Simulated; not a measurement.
# Mn2Cl6Cs2, PBE: a self-consistent calculation at fixed positions

Program: an electronic-structure code (development build), plane waves with its own PAW datasets. The cell is a known structure type with other elements put in, then strained and with its atoms displaced. It was generated, and needn't be a real material.

## Input

Lengths are in Å, energies in eV and positions fractional. Keys for the starting density, mixing and convergence are left out.

```yaml
crystal:
  lattice:
    - [3.673849, 6.28777, 0.022975]
    - [-3.633818, 6.264658, -0.076687]
    - [0.083711, -0.026047, 6.171055]
  atoms:
    - { symbol: Mn, position: [0.999722, 0.014051, 0.987985] }
    - { symbol: Mn, position: [0.010783, 0.990035, 0.503125] }
    - { symbol: Cl, position: [0.169318, 0.160719, 0.245324] }
    - { symbol: Cl, position: [0.82074, 0.332097, 0.747386] }
    - { symbol: Cl, position: [0.669064, 0.162038, 0.258319] }
    - { symbol: Cl, position: [0.839457, 0.824464, 0.743873] }
    - { symbol: Cl, position: [0.171263, 0.658499, 0.258827] }
    - { symbol: Cl, position: [0.32574, 0.835561, 0.76105] }
    - { symbol: Cs, position: [0.331689, 0.321249, 0.754243] }
    - { symbol: Cs, position: [0.684537, 0.656785, 0.237708] }
kpoints:
  mp_grid: { grid: [3, 3, 3], shift: [0.5, 0.5, 0.5] }
magnetization:
  spin_polarized: false
scf:
  occupations: { method: fermi_dirac }
  lower_state_search: "off"
hamiltonian:
  pseudopotentials: { kind: paw }
  xc: pbe
basis:
  ecutwfc: 420
```

## Result

- Free energy: -25625.6328 eV per cell, -2562.5633 eV per atom (its zero depends on the PAW datasets)
- Energy extrapolated to zero smearing: -25625.4458 eV per cell
- Valence electrons: 90
- k-points at the start of the run: 14
- Spin: not polarised

Electrons near each atom are the smooth valence density's integral over a sphere (radii in Å: Mn 1.40, Cl 1.28, Cs 1.40). The spheres may overlap, only waves up to 11 Å⁻¹ are summed, and the values aren't ionic charges.

| Atom | Electrons |
|---|---|
| Mn 1 | 13.98 |
| Mn 2 | 13.96 |
| Cl 3 | 6.17 |
| Cl 4 | 6.18 |
| Cl 5 | 6.16 |
| Cl 6 | 6.17 |
| Cl 7 | 6.16 |
| Cl 8 | 6.18 |
| Cs 9 | 6.68 |
| Cs 10 | 6.68 |

Long-wave Fourier components of the smooth valence density, as its integral over the cell times exp(-iG·r), in electrons:

| h k l | d, Å | Re | Im |
|---|---|---|---|
| 1 0 0 | 6.332 | 26.9 | -0.70 |
| 0 1 0 | 6.296 | 26.2 | -0.66 |
| 1 1 0 | 6.276 | 26.0 | -0.94 |
| 0 0 1 | 6.169 | 0.27 | 1.27 |
| 0 1 -1 | 4.469 | -0.30 | -3.19 |
| 1 0 1 | 4.462 | -0.09 | 1.32 |
| 1 1 -1 | 4.419 | -0.57 | -3.77 |
| 1 1 1 | 4.381 | -0.35 | -0.75 |
| 1 0 -1 | 4.377 | -0.80 | -0.46 |
| 0 1 1 | 4.346 | 0.03 | -0.01 |
| 1 -1 0 | 3.653 | 22.0 | -2.14 |
| 2 1 0 | 3.641 | 22.0 | -1.69 |
| 1 2 0 | 3.620 | 21.9 | -1.69 |
| 1 -1 1 | 3.181 | 1.28 | 3.34 |

This state isn't known to be the ground state.
